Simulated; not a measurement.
# S8PbMo6, PBE: a self-consistent calculation at fixed positions

Program: an electronic-structure code (development build), plane waves with its own PAW datasets. The cell is strained, with displaced atoms. It was generated, and needn't be a real material.

## Input

Lengths are in Å, energies in eV and positions fractional. Keys for the starting density, mixing and convergence are left out.

```yaml
crystal:
  lattice:
    - [4.596131, 2.659794, 3.812166]
    - [-4.599078, 2.660055, 3.815538]
    - [-0.001247, -5.309842, 3.806878]
  atoms:
    - { symbol: S, position: [0.243075, 0.250669, 0.242902] }
    - { symbol: S, position: [0.771484, 0.776765, 0.765352] }
    - { symbol: S, position: [0.379062, 0.103327, 0.736666] }
    - { symbol: S, position: [0.741604, 0.389073, 0.117799] }
    - { symbol: S, position: [0.122661, 0.751969, 0.393999] }
    - { symbol: S, position: [0.629401, 0.864862, 0.247231] }
    - { symbol: S, position: [0.25132, 0.609766, 0.880959] }
    - { symbol: S, position: [0.879027, 0.256644, 0.620264] }
    - { symbol: Pb, position: [0.014224, 0.998388, 0.983654] }
    - { symbol: Mo, position: [0.224018, 0.398013, 0.56139] }
    - { symbol: Mo, position: [0.569314, 0.215546, 0.424512] }
    - { symbol: Mo, position: [0.435719, 0.553661, 0.214848] }
    - { symbol: Mo, position: [0.773604, 0.582515, 0.455735] }
    - { symbol: Mo, position: [0.448608, 0.772996, 0.576329] }
    - { symbol: Mo, position: [0.590333, 0.430899, 0.785771] }
kpoints:
  mp_grid: { grid: [3, 3, 3], shift: [0.0, 0.0, 0.5] }
magnetization:
  spin_polarized: false
scf:
  occupations: { method: fermi_dirac }
  lower_state_search: "off"
hamiltonian:
  pseudopotentials: { kind: paw }
  xc: pbe
basis:
  ecutwfc: 420
```

## Result

- Free energy: -48868.3249 eV per cell, -3257.8883 eV per atom (its zero depends on the PAW datasets)
- Energy extrapolated to zero smearing: -48868.1860 eV per cell
- Valence electrons: 146
- k-points at the start of the run: 14
- Spin: not polarised

Electrons near each atom are the smooth valence density's integral over a sphere (radii in Å: S 1.32, Pb 1.40, Mo 1.40). The spheres may overlap, only waves up to 11 Å⁻¹ are summed, and the values aren't ionic charges.

| Atom | Electrons |
|---|---|
| S 1 | 5.61 |
| S 2 | 5.51 |
| S 3 | 5.53 |
| S 4 | 5.57 |
| S 5 | 5.39 |
| S 6 | 5.50 |
| S 7 | 5.42 |
| S 8 | 5.58 |
| Pb 9 | 11.88 |
| Mo 10 | 12.89 |
| Mo 11 | 12.88 |
| Mo 12 | 12.97 |
| Mo 13 | 12.97 |
| Mo 14 | 12.90 |
| Mo 15 | 12.86 |

Long-wave Fourier components of the smooth valence density, as its integral over the cell times exp(-iG·r), in electrons:

| h k l | d, Å | Re | Im |
|---|---|---|---|
| 0 1 0 | 6.540 | -26.3 | -1.40 |
| 1 0 0 | 6.536 | -27.6 | 2.09 |
| 0 0 1 | 6.533 | -27.2 | 2.81 |
| 1 1 0 | 4.649 | 16.1 | -2.15 |
| 0 1 1 | 4.644 | 15.7 | 2.35 |
| 1 0 1 | 4.641 | 16.4 | 1.17 |
| 0 1 -1 | 4.601 | 13.4 | -0.70 |
| 1 0 -1 | 4.600 | 15.7 | -3.63 |
| 1 -1 0 | 4.598 | 18.5 | -2.13 |
| 1 1 1 | 3.812 | 25.8 | 0.35 |
| 1 1 -1 | 3.765 | 16.2 | 0.51 |
| 1 -1 -1 | 3.760 | 12.8 | 0.02 |
| 1 -1 1 | 3.759 | 15.1 | -1.62 |
| 0 2 0 | 3.270 | 0.80 | 2.49 |

This state isn't known to be the ground state.
